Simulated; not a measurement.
# Br2K2Ag8, PBEsol: a self-consistent calculation at fixed positions

Program: an electronic-structure code (development build), plane waves with its own PAW datasets. The cell is a known structure type with other elements put in, at an estimated volume. It was generated, and needn't be a real material.

## Input

Lengths are in Å, energies in eV and positions fractional. Keys for the starting density, mixing and convergence are left out.

```yaml
crystal:
  lattice:
    - [0.0, 6.691687, 0.0]
    - [6.691687, 0.0, 0.0]
    - [3.345844, 3.345844, -6.061506]
  atoms:
    - { symbol: Br, position: [0.5, 0.0, 0.0] }
    - { symbol: Br, position: [0.0, 0.5, 0.0] }
    - { symbol: K, position: [0.75, 0.75, 0.5] }
    - { symbol: K, position: [0.25, 0.25, 0.5] }
    - { symbol: Ag, position: [0.53397, 0.03397, 0.24222] }
    - { symbol: Ag, position: [0.03397, 0.22381, 0.24222] }
    - { symbol: Ag, position: [0.22381, 0.72381, 0.24222] }
    - { symbol: Ag, position: [0.72381, 0.53397, 0.24222] }
    - { symbol: Ag, position: [0.96603, 0.77619, 0.75778] }
    - { symbol: Ag, position: [0.46603, 0.96603, 0.75778] }
    - { symbol: Ag, position: [0.27619, 0.46603, 0.75778] }
    - { symbol: Ag, position: [0.77619, 0.27619, 0.75778] }
kpoints:
  mp_grid: { grid: [3, 3, 3], shift: [0.0, 0.0, 0.0] }
magnetization:
  spin_polarized: false
scf:
  occupations: { method: fermi_dirac }
  lower_state_search: "off"
hamiltonian:
  pseudopotentials: { kind: paw }
  xc: pbesol
basis:
  ecutwfc: 420
```

## Result

- Free energy: -68661.9139 eV per cell, -5721.8262 eV per atom (its zero depends on the PAW datasets)
- Energy extrapolated to zero smearing: -68661.8387 eV per cell
- Valence electrons: 184
- k-points at the start of the run: 6
- Spin: not polarised

Electrons near each atom are the smooth valence density's integral over a sphere (radii in Å: Br 1.40, K 1.40, Ag 1.40). The spheres may overlap, only waves up to 11 Å⁻¹ are summed, and the values aren't ionic charges.

| Atom | Electrons |
|---|---|
| Br 1 | 8.07 |
| Br 2 | 8.07 |
| K 3 | 8.03 |
| K 4 | 8.03 |
| Ag 5 | 18.37 |
| Ag 6 | 18.37 |
| Ag 7 | 18.37 |
| Ag 8 | 18.37 |
| Ag 9 | 18.37 |
| Ag 10 | 18.37 |
| Ag 11 | 18.37 |
| Ag 12 | 18.37 |

Long-wave Fourier components of the smooth valence density, as its integral over the cell times exp(-iG·r), in electrons:

| h k l | d, Å | Re | Im |
|---|---|---|---|
| 0 0 1 | 6.061 | 2.48 | 0.00 |
| 1 1 1 | 4.732 | -36.1 | 0.00 |
| 1 -1 0 | 4.732 | -36.1 | 0.00 |
| 1 1 0 | 3.730 | -21.3 | 0.00 |
| 1 -1 -1 | 3.730 | -21.3 | 0.00 |
| 1 1 2 | 3.730 | -21.3 | 0.00 |
| 1 -1 1 | 3.730 | -21.3 | 0.00 |
| 0 2 1 | 3.346 | -22.4 | 0.00 |
| 2 0 1 | 3.346 | -22.4 | 0.00 |
| 0 0 2 | 3.031 | -84.9 | 0.00 |
| 0 2 0 | 2.929 | -6.19 | 0.00 |
| 2 0 0 | 2.929 | -6.19 | 0.00 |
| 0 2 2 | 2.929 | -6.19 | 0.00 |
| 2 0 2 | 2.929 | -6.19 | 0.00 |

This state isn't known to be the ground state.
